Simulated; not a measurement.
# YPb3, PBE: a self-consistent calculation at fixed positions

Program: an electronic-structure code (development build), plane waves with its own PAW datasets. The cell is a known structure type with other elements put in, then strained and with its atoms displaced. It was generated, and needn't be a real material.

## Input

Lengths are in Å, energies in eV and positions fractional. Keys for the starting density, mixing and convergence are left out.

```yaml
crystal:
  lattice:
    - [4.925004, 0.010929, -0.028288]
    - [0.010929, 4.986882, -0.003692]
    - [-0.028288, -0.003692, 4.845519]
  atoms:
    - { symbol: "Y", position: [0.915688, 0.043679, 0.098425] }
    - { symbol: Pb, position: [0.959335, 0.596793, 0.649058] }
    - { symbol: Pb, position: [0.507902, 0.019233, 0.474445] }
    - { symbol: Pb, position: [0.471234, 0.476858, 0.960451] }
kpoints:
  mp_grid: { grid: [4, 4, 4], shift: [0.5, 0.0, 0.5] }
magnetization:
  spin_polarized: false
scf:
  occupations: { method: fermi_dirac }
  lower_state_search: "off"
hamiltonian:
  pseudopotentials: { kind: paw }
  xc: pbe
basis:
  ecutwfc: 420
```

## Result

- Free energy: -39567.5230 eV per cell, -9891.8807 eV per atom (its zero depends on the PAW datasets)
- Energy extrapolated to zero smearing: -39567.4819 eV per cell
- Valence electrons: 53
- k-points at the start of the run: 32
- Spin: not polarised

Electrons near each atom are the smooth valence density's integral over a sphere (radii in Å: Y 1.40, Pb 1.40). The spheres may overlap, only waves up to 11 Å⁻¹ are summed, and the values aren't ionic charges.

| Atom | Electrons |
|---|---|
| Y 1 | 8.90 |
| Pb 2 | 12.13 |
| Pb 3 | 12.13 |
| Pb 4 | 12.11 |

Long-wave Fourier components of the smooth valence density, as its integral over the cell times exp(-iG·r), in electrons:

| h k l | d, Å | Re | Im |
|---|---|---|---|
| 0 1 0 | 4.987 | -1.19 | 1.17 |
| 1 0 0 | 4.925 | -4.15 | 5.35 |
| 0 0 1 | 4.845 | -0.19 | 4.97 |
| 1 1 0 | 3.512 | -2.58 | 8.86 |
| 1 -1 0 | 3.496 | -1.46 | -2.49 |
| 0 1 -1 | 3.478 | -2.98 | 8.10 |
| 1 0 -1 | 3.474 | -1.01 | -3.71 |
| 0 1 1 | 3.473 | -12.5 | -16.9 |
| 1 0 1 | 3.434 | 0.05 | 2.29 |
| 1 1 -1 | 2.856 | 22.8 | 5.94 |
| 1 -1 -1 | 2.845 | 13.0 | 9.50 |
| 1 1 1 | 2.831 | 19.4 | -4.71 |
| 1 -1 1 | 2.826 | 25.3 | 3.97 |
| 0 2 0 | 2.493 | 17.2 | -7.48 |

This state isn't known to be the ground state.
